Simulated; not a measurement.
# C2NH5, r2SCAN: a self-consistent calculation at fixed positions

Program: an electronic-structure code (development build), plane waves with its own PAW datasets. The system is an isolated atom, molecule or cluster in a periodic box.

## Input

Lengths are in Å, energies in eV and positions fractional. Keys for the starting density, mixing and convergence are left out.

```yaml
crystal:
  lattice:
    - [15.026705, 0.0, 0.0]
    - [0.0, 13.737928, 0.0]
    - [0.0, 0.0, 13.803702]
  atoms:
    - { symbol: C, position: [0.445615683, 0.569964887, 0.516989263] }
    - { symbol: "N", position: [0.500277554, 0.507623876, 0.451879924] }
    - { symbol: C, position: [0.585050742, 0.473571064, 0.471993024] }
    - { symbol: H, position: [0.479302912, 0.577800238, 0.584438474] }
    - { symbol: H, position: [0.381739541, 0.582448881, 0.504682033] }
    - { symbol: H, position: [0.617034288, 0.542590765, 0.499202766] }
    - { symbol: H, position: [0.580661369, 0.417551119, 0.522677848] }
    - { symbol: H, position: [0.618260459, 0.45718295, 0.415561526] }
kpoints:
  mp_grid: { grid: [1, 1, 1], shift: [0.0, 0.0, 0.0] }
magnetization:
  spin_polarized: false
scf:
  occupations: { method: fixed }
  lower_state_search: "off"
hamiltonian:
  pseudopotentials: { kind: paw }
  xc: r2scan
basis:
  ecutwfc: 500
```

## Result

- Free energy: -965.3668 eV per cell, -120.6708 eV per atom (its zero depends on the PAW datasets)
- Valence electrons: 18
- k-points at the start of the run: 1
- Spin: not polarised

Electrons near each atom are the smooth valence density's integral over a sphere (radii in Å: C 1.06, N 1.02, H 0.66). The spheres may overlap, only waves up to 11 Å⁻¹ are summed, and the values aren't ionic charges.

| Atom | Electrons |
|---|---|
| C 1 | 4.37 |
| N 2 | 5.14 |
| C 3 | 5.04 |
| H 4 | 0.91 |
| H 5 | 1.00 |
| H 6 | 0.84 |
| H 7 | 0.93 |
| H 8 | 1.08 |

Long-wave Fourier components of the smooth valence density, as its integral over the cell times exp(-iG·r), in electrons:

| h k l | d, Å | Re | Im |
|---|---|---|---|
| 1 0 0 | 15.027 | -16.0 | 1.65 |
| 0 0 1 | 13.804 | -17.0 | -1.69 |
| 0 1 0 | 13.738 | -16.7 | 1.68 |
| 1 0 1 | 10.166 | 15.9 | -0.03 |
| 1 0 -1 | 10.166 | 14.3 | -3.04 |
| 1 1 0 | 10.139 | 16.3 | -3.29 |
| 1 -1 0 | 10.139 | 13.5 | -0.12 |
| 0 1 1 | 9.737 | 15.3 | 0.13 |
| 0 1 -1 | 9.737 | 16.3 | -3.33 |
| 1 1 1 | 8.172 | -15.7 | 1.54 |
| 1 1 -1 | 8.172 | -15.1 | 4.65 |
| 1 -1 1 | 8.172 | -13.9 | -1.45 |
| 1 -1 -1 | 8.172 | -11.5 | 1.62 |
| 2 0 0 | 7.513 | 11.0 | -2.29 |

This state isn't known to be the ground state.
